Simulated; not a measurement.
# Pd4Ta2, PBE with spin-orbit coupling: a self-consistent calculation at fixed positions

Program: an electronic-structure code (development build), plane waves with its own PAW datasets. The cell matches entry 1523675 of the Crystallography Open Database, at 0.991 times its volume per atom.

## Input

Lengths are in Å, energies in eV and positions fractional. Keys for the starting density, mixing and convergence are left out.

```yaml
crystal:
  lattice:
    - [0.0, 0.0, 7.556826]
    - [2.887146, 0.0, 0.0]
    - [1.443573, 4.185664, -1.889206]
  atoms:
    - { symbol: Pd, position: [0.1695, 0.661, 0.678], spin: 1, spin_axis: [0.29988, 0.86951, -0.39246] }
    - { symbol: Pd, position: [0.6695, 0.661, 0.678], spin: 1, spin_axis: [0.29988, 0.86951, -0.39246] }
    - { symbol: Pd, position: [0.3305, 0.339, 0.322], spin: 1, spin_axis: [0.29988, 0.86951, -0.39246] }
    - { symbol: Pd, position: [0.8305, 0.339, 0.322], spin: 1, spin_axis: [0.29988, 0.86951, -0.39246] }
    - { symbol: Ta, position: [0.0, 0.0, 0.0] }
    - { symbol: Ta, position: [0.5, 0.0, 0.0] }
kpoints:
  mp_grid: { grid: [3, 7, 4], shift: [0.5, 0.0, 0.0] }
magnetization:
  noncollinear: true
  spin_orbit: true
scf:
  occupations: { method: fermi_dirac }
hamiltonian:
  pseudopotentials: { kind: paw_fr }
  xc: pbe
basis:
  ecutwfc: 420
```

## Result

- Free energy: -47811.9790 eV per cell, -7968.6632 eV per atom (its zero depends on the PAW datasets)
- Energy extrapolated to zero smearing: -47811.9312 eV per cell
- Valence electrons: 98
- k-points at the start of the run: 43
- Spin: spinor wavefunctions, with every site's spin moment under 0.01 μB

Electrons near each atom are the smooth valence density's integral over a sphere (radii in Å: Pd 1.40, Ta 1.40). The spheres may overlap, only waves up to 11 Å⁻¹ are summed, and the values aren't ionic charges.

| Atom | Electrons |
|---|---|
| Pd 1 | 17.58 |
| Pd 2 | 17.58 |
| Pd 3 | 17.58 |
| Pd 4 | 17.58 |
| Ta 5 | 11.28 |
| Ta 6 | 11.28 |

Long-wave Fourier components of the smooth valence density, as its integral over the cell times exp(-iG·r), in electrons:

| h k l | d, Å | Re | Im |
|---|---|---|---|
| 0 0 1 | 4.186 | -7.05 | 0.00 |
| 2 0 0 | 3.444 | -12.1 | 0.00 |
| 2 0 -1 | 3.444 | -12.1 | 0.00 |
| 0 1 0 | 2.729 | -11.3 | 0.00 |
| 0 1 1 | 2.729 | -11.3 | 0.00 |
| 2 1 0 | 2.294 | 44.3 | 0.00 |
| 2 -1 -1 | 2.294 | 44.3 | 0.00 |
| 2 0 1 | 2.245 | 42.9 | 0.00 |
| 2 0 -2 | 2.245 | 42.9 | 0.00 |
| 0 0 2 | 2.093 | -12.0 | 0.00 |
| 2 1 1 | 2.012 | -6.05 | 0.00 |
| 2 -1 0 | 2.012 | -6.05 | 0.00 |
| 2 1 -1 | 2.012 | -6.05 | 0.00 |
| 2 -1 -2 | 2.012 | -6.05 | 0.00 |

This state isn't known to be the ground state.
